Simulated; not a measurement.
# DyP, LDA +U with spin-orbit coupling: a self-consistent calculation at fixed positions

Program: an electronic-structure code (development build), plane waves with its own PAW datasets. The cell is a known structure type with other elements put in, at an estimated volume. It was generated, and needn't be a real material.

## Input

Lengths are in Å, energies in eV and positions fractional. Keys for the starting density, mixing and convergence are left out.

```yaml
crystal:
  lattice:
    - [0.0, 2.821426, 2.821426]
    - [2.821426, 0.0, 2.821426]
    - [2.821426, 2.821426, 0.0]
  atoms:
    - { symbol: Dy, position: [0.0, 0.0, 0.0], spin: 5, spin_axis: [0.70711, 0.70711, 0.0] }
    - { symbol: P, position: [0.5, 0.5, 0.5] }
kpoints:
  mp_grid: { grid: [6, 6, 6], shift: [0.0, 0.0, 0.0] }
magnetization:
  noncollinear: true
  spin_orbit: true
scf:
  occupations: { method: fermi_dirac }
hamiltonian:
  pseudopotentials: { kind: paw_fr }
  xc: lda
  hubbard:
    projectors: all-electron-ortho-atomic
    sites: [{ species: Dy, l: f, u_eff: 6.12 }]
basis:
  ecutwfc: 420
```

## Result

- Free energy: -11130.6113 eV per cell, -5565.3056 eV per atom (its zero depends on the PAW datasets)
- Energy extrapolated to zero smearing: -11130.6054 eV per cell
- Valence electrons: 25
- k-points at the start of the run: 46
- Spin: spinor wavefunctions
- Total spin moment of the cell: about (3.5, 3.5, 0.0) μB

Electrons near each atom are the smooth valence density's integral over a sphere (radii in Å: Dy 1.40, P 1.39). The spheres may overlap, only waves up to 11 Å⁻¹ are summed, and the values aren't ionic charges. The spin moments are the program's own, under a smooth weight round each atom that overlaps its neighbours', so an atom can show some of a neighbour's spin and they needn't add up to the total.

| Atom | Electrons | Spin moment (x, y, z), μB |
|---|---|---|
| Dy 1 | 17.74 | 3.35, 3.35, 0.00 |
| P 2 | 4.62 | -0.02, -0.02, 0.00 |

Eigenvalues of the Hubbard occupation matrices (spin and orbital together):

- Dy 1 4f: 0.00 0.01 0.01 0.01 0.01 1.00 1.00 1.00 1.00 1.00 1.00 1.00 1.00 1.00

Long-wave Fourier components of the smooth valence density, as its integral over the cell times exp(-iG·r), in electrons:

| h k l | d, Å | Re | Im |
|---|---|---|---|
| 0 0 1 | 3.258 | 11.0 | 0.00 |
| 0 1 0 | 3.258 | 11.0 | 0.00 |
| 1 0 0 | 3.258 | 11.0 | 0.00 |
| 1 1 1 | 3.258 | 11.0 | 0.00 |
| 0 1 1 | 2.821 | 13.5 | 0.00 |
| 1 0 1 | 2.821 | 13.5 | 0.00 |
| 1 1 0 | 2.821 | 13.5 | 0.00 |
| 0 1 -1 | 1.995 | 8.75 | 0.00 |
| 1 0 -1 | 1.995 | 8.75 | 0.00 |
| 1 1 2 | 1.995 | 8.77 | 0.00 |
| 1 2 1 | 1.995 | 8.75 | 0.00 |
| 1 -1 0 | 1.995 | 8.75 | 0.00 |
| 2 1 1 | 1.995 | 8.75 | 0.00 |
| 0 1 2 | 1.701 | 6.85 | 0.00 |

This state isn't known to be the ground state. An open f shell has many self-consistent states, and a run often ends in a higher one.
